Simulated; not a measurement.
# TmN, PBEsol +U with spin-orbit coupling: a self-consistent calculation at fixed positions

Program: an electronic-structure code (development build), plane waves with its own PAW datasets. The cell is a known structure type with other elements put in, at an estimated volume. It was generated, and needn't be a real material.

## Input

Lengths are in Å, energies in eV and positions fractional. Keys for the starting density, mixing and convergence are left out.

```yaml
crystal:
  lattice:
    - [0.0, 2.4074121, 2.4074121]
    - [2.4074121, 0.0, 2.4074121]
    - [2.4074121, 2.4074121, 0.0]
  atoms:
    - { symbol: Tm, position: [0.0, 0.0, 0.0] }
    - { symbol: "N", position: [0.5, 0.5, 0.5] }
kpoints:
  mp_grid: { grid: [6, 6, 6], shift: [0.0, 0.0, 0.0] }
magnetization:
  noncollinear: true
  spin_orbit: true
scf:
  occupations: { method: fermi_dirac, width: 0.0307 }
hamiltonian:
  pseudopotentials: { kind: paw_fr }
  xc: pbesol
  hubbard:
    projectors: all-electron-ortho-atomic
    sites: [{ species: Tm, l: f, u_eff: 3.9 }]
basis:
  ecutwfc: 420
```

## Result

- Free energy: -13190.7663 eV per cell, -6595.3831 eV per atom (its zero depends on the PAW datasets)
- Energy extrapolated to zero smearing: -13190.7648 eV per cell
- Valence electrons: 28
- k-points at the start of the run: 112 (the crystal's symmetry wasn't imposed)
- Spin: spinor wavefunctions, with every site's spin moment under 0.01 μB

Electrons near each atom are the smooth valence density's integral over a sphere (radii in Å: Tm 1.40, N 1.02). The spheres may overlap, only waves up to 11 Å⁻¹ are summed, and the values aren't ionic charges.

| Atom | Electrons |
|---|---|
| Tm 1 | 20.91 |
| N 2 | 4.81 |

Eigenvalues of the Hubbard occupation matrices (spin and orbital together):

- Tm 1 4f: 0.06 0.06 1.00 1.00 1.00 1.00 1.00 1.00 1.00 1.00 1.00 1.00 1.00 1.00

Long-wave Fourier components of the smooth valence density, as its integral over the cell times exp(-iG·r), in electrons:

| h k l | d, Å | Re | Im |
|---|---|---|---|
| 0 0 1 | 2.780 | 11.7 | 0.00 |
| 0 1 0 | 2.780 | 11.7 | 0.00 |
| 1 0 0 | 2.780 | 11.7 | 0.00 |
| 1 1 1 | 2.780 | 11.7 | 0.00 |
| 0 1 1 | 2.407 | 16.3 | 0.00 |
| 1 0 1 | 2.407 | 16.3 | 0.00 |
| 1 1 0 | 2.407 | 16.3 | 0.00 |
| 0 1 -1 | 1.702 | 10.9 | 0.00 |
| 1 0 -1 | 1.702 | 10.9 | 0.00 |
| 1 1 2 | 1.702 | 10.9 | 0.00 |
| 1 -1 0 | 1.702 | 10.9 | 0.00 |
| 1 2 1 | 1.702 | 10.9 | 0.00 |
| 2 1 1 | 1.702 | 10.9 | 0.00 |
| 0 1 2 | 1.452 | 6.77 | 0.00 |

A later search on this cell and these settings reached a state 382 meV per atom lower, so the state above isn't the ground state. An open f shell has many self-consistent states, and a run often ends in a higher one.
